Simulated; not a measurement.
# Ca2Ti2N4, PBE: a self-consistent calculation at fixed positions

Program: an electronic-structure code (development build), plane waves with its own PAW datasets. The cell is strained, with displaced atoms. It was generated, and needn't be a real material.

## Input

Lengths are in Å, energies in eV and positions fractional. Keys for the starting density, mixing and convergence are left out.

```yaml
crystal:
  lattice:
    - [3.828149, 0.031367, -0.041596]
    - [0.028795, 3.526584, -0.042832]
    - [-0.079704, -0.089405, 7.216245]
  atoms:
    - { symbol: Ca, position: [0.0817, 0.024494, 0.844659] }
    - { symbol: Ca, position: [0.584067, 0.504974, 0.158995] }
    - { symbol: Ti, position: [0.069998, 0.009659, 0.417551] }
    - { symbol: Ti, position: [0.569779, 0.519528, 0.579801] }
    - { symbol: "N", position: [0.596468, 0.999252, 0.468791] }
    - { symbol: "N", position: [0.073513, 0.517335, 0.531191] }
    - { symbol: "N", position: [0.118678, 0.997562, 0.165151] }
    - { symbol: "N", position: [0.624795, 0.521261, 0.848745] }
kpoints:
  mp_grid: { grid: [5, 5, 3], shift: [0.5, 0.0, 0.0] }
magnetization:
  spin_polarized: false
scf:
  occupations: { method: fermi_dirac }
  lower_state_search: "off"
hamiltonian:
  pseudopotentials: { kind: paw }
  xc: pbe
basis:
  ecutwfc: 420
```

## Result

- Free energy: -10179.0858 eV per cell, -1272.3857 eV per atom (its zero depends on the PAW datasets)
- Energy extrapolated to zero smearing: -10179.0847 eV per cell
- Valence electrons: 64
- k-points at the start of the run: 38
- Spin: not polarised

Electrons near each atom are the smooth valence density's integral over a sphere (radii in Å: Ca 1.40, Ti 1.40, N 1.02). The spheres may overlap, only waves up to 11 Å⁻¹ are summed, and the values aren't ionic charges.

| Atom | Electrons |
|---|---|
| Ca 1 | 8.62 |
| Ca 2 | 8.66 |
| Ti 3 | 12.57 |
| Ti 4 | 12.35 |
| N 5 | 5.18 |
| N 6 | 5.16 |
| N 7 | 4.88 |
| N 8 | 4.82 |

Long-wave Fourier components of the smooth valence density, as its integral over the cell times exp(-iG·r), in electrons:

| h k l | d, Å | Re | Im |
|---|---|---|---|
| 0 0 1 | 7.213 | -13.1 | -0.49 |
| 1 0 0 | 3.827 | 0.47 | 0.70 |
| 0 0 2 | 3.607 | 7.59 | 0.57 |
| 0 1 0 | 3.525 | 0.04 | 0.77 |
| 1 0 -1 | 3.411 | 1.67 | 1.21 |
| 1 0 1 | 3.351 | -2.13 | -1.66 |
| 0 1 -1 | 3.198 | 0.00 | 4.30 |
| 0 1 1 | 3.138 | -0.38 | -6.05 |
| 1 0 -2 | 2.654 | -4.43 | -11.4 |
| 1 1 0 | 2.614 | 18.4 | -13.4 |
| 1 0 2 | 2.597 | 4.01 | 12.4 |
| 1 -1 0 | 2.573 | 20.2 | -9.53 |
| 0 1 -2 | 2.552 | -2.00 | -16.0 |
| 0 1 2 | 2.491 | 1.18 | 16.8 |

This state isn't known to be the ground state.
